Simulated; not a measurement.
# Pd10B4, PBEsol: a self-consistent calculation at fixed positions

Program: an electronic-structure code (development build), plane waves with its own PAW datasets. The cell is strained, with displaced atoms. It was generated, and needn't be a real material.

## Input

Lengths are in Å, energies in eV and positions fractional. Keys for the starting density, mixing and convergence are left out.

```yaml
crystal:
  lattice:
    - [0.14827, 5.116407, 0.03297]
    - [6.192153, -2.366904, 0.128493]
    - [0.533277, -0.016097, -5.552897]
  atoms:
    - { symbol: Pd, position: [0.579884, 0.005374, 0.735478] }
    - { symbol: Pd, position: [0.435713, 0.990647, 0.256253] }
    - { symbol: Pd, position: [0.78505, 0.429652, 0.670323] }
    - { symbol: Pd, position: [0.366636, 0.568135, 0.81538] }
    - { symbol: Pd, position: [0.214255, 0.566734, 0.311835] }
    - { symbol: Pd, position: [0.646717, 0.432822, 0.180545] }
    - { symbol: B, position: [0.411788, 0.21463, 0.93505] }
    - { symbol: B, position: [0.196551, 0.78549, 0.55382] }
    - { symbol: B, position: [0.556816, 0.780856, 0.08165] }
    - { symbol: B, position: [0.791733, 0.21334, 0.410574] }
    - { symbol: Pd, position: [0.184211, 0.1743, 0.57152] }
    - { symbol: Pd, position: [0.989713, 0.802223, 0.923197] }
    - { symbol: Pd, position: [0.815174, 0.803362, 0.424605] }
    - { symbol: Pd, position: [0.990206, 0.185213, 0.081626] }
kpoints:
  mp_grid: { grid: [4, 3, 3], shift: [0.5, 0.0, 0.0] }
magnetization:
  spin_polarized: false
scf:
  occupations: { method: fermi_dirac }
  lower_state_search: "off"
hamiltonian:
  pseudopotentials: { kind: paw }
  xc: pbesol
basis:
  ecutwfc: 420
```

## Result

- Free energy: -69680.3033 eV per cell, -4977.1645 eV per atom (its zero depends on the PAW datasets)
- Energy extrapolated to zero smearing: -69680.2176 eV per cell
- Valence electrons: 192
- k-points at the start of the run: 18
- Spin: not polarised

Electrons near each atom are the smooth valence density's integral over a sphere (radii in Å: Pd 1.40, B 1.15). The spheres may overlap, only waves up to 11 Å⁻¹ are summed, and the values aren't ionic charges.

| Atom | Electrons |
|---|---|
| Pd 1 | 17.58 |
| Pd 2 | 17.79 |
| Pd 3 | 17.43 |
| Pd 4 | 17.43 |
| Pd 5 | 17.51 |
| Pd 6 | 17.52 |
| B 7 | 2.75 |
| B 8 | 2.91 |
| B 9 | 2.94 |
| B 10 | 2.97 |
| Pd 11 | 17.36 |
| Pd 12 | 17.29 |
| Pd 13 | 17.47 |
| Pd 14 | 17.40 |

Long-wave Fourier components of the smooth valence density, as its integral over the cell times exp(-iG·r), in electrons:

| h k l | d, Å | Re | Im |
|---|---|---|---|
| 0 1 0 | 6.243 | -0.13 | 1.53 |
| 0 0 1 | 5.564 | -3.15 | -2.06 |
| 1 0 0 | 4.832 | 0.03 | 3.74 |
| 1 -1 0 | 4.632 | 0.33 | -0.27 |
| 0 1 1 | 4.313 | -2.24 | 0.95 |
| 0 1 -1 | 4.011 | -2.80 | -0.19 |
| 1 0 1 | 3.681 | -1.14 | -0.53 |
| 1 -1 -1 | 3.626 | 0.25 | -0.07 |
| 1 0 -1 | 3.616 | 5.68 | 0.99 |
| 1 -1 1 | 3.497 | -1.55 | 4.04 |
| 1 1 0 | 3.326 | -1.22 | -0.54 |
| 1 -2 0 | 3.136 | -4.98 | 0.23 |
| 0 2 0 | 3.122 | 16.0 | -2.94 |
| 1 1 1 | 2.922 | 21.5 | 2.38 |

This state isn't known to be the ground state.
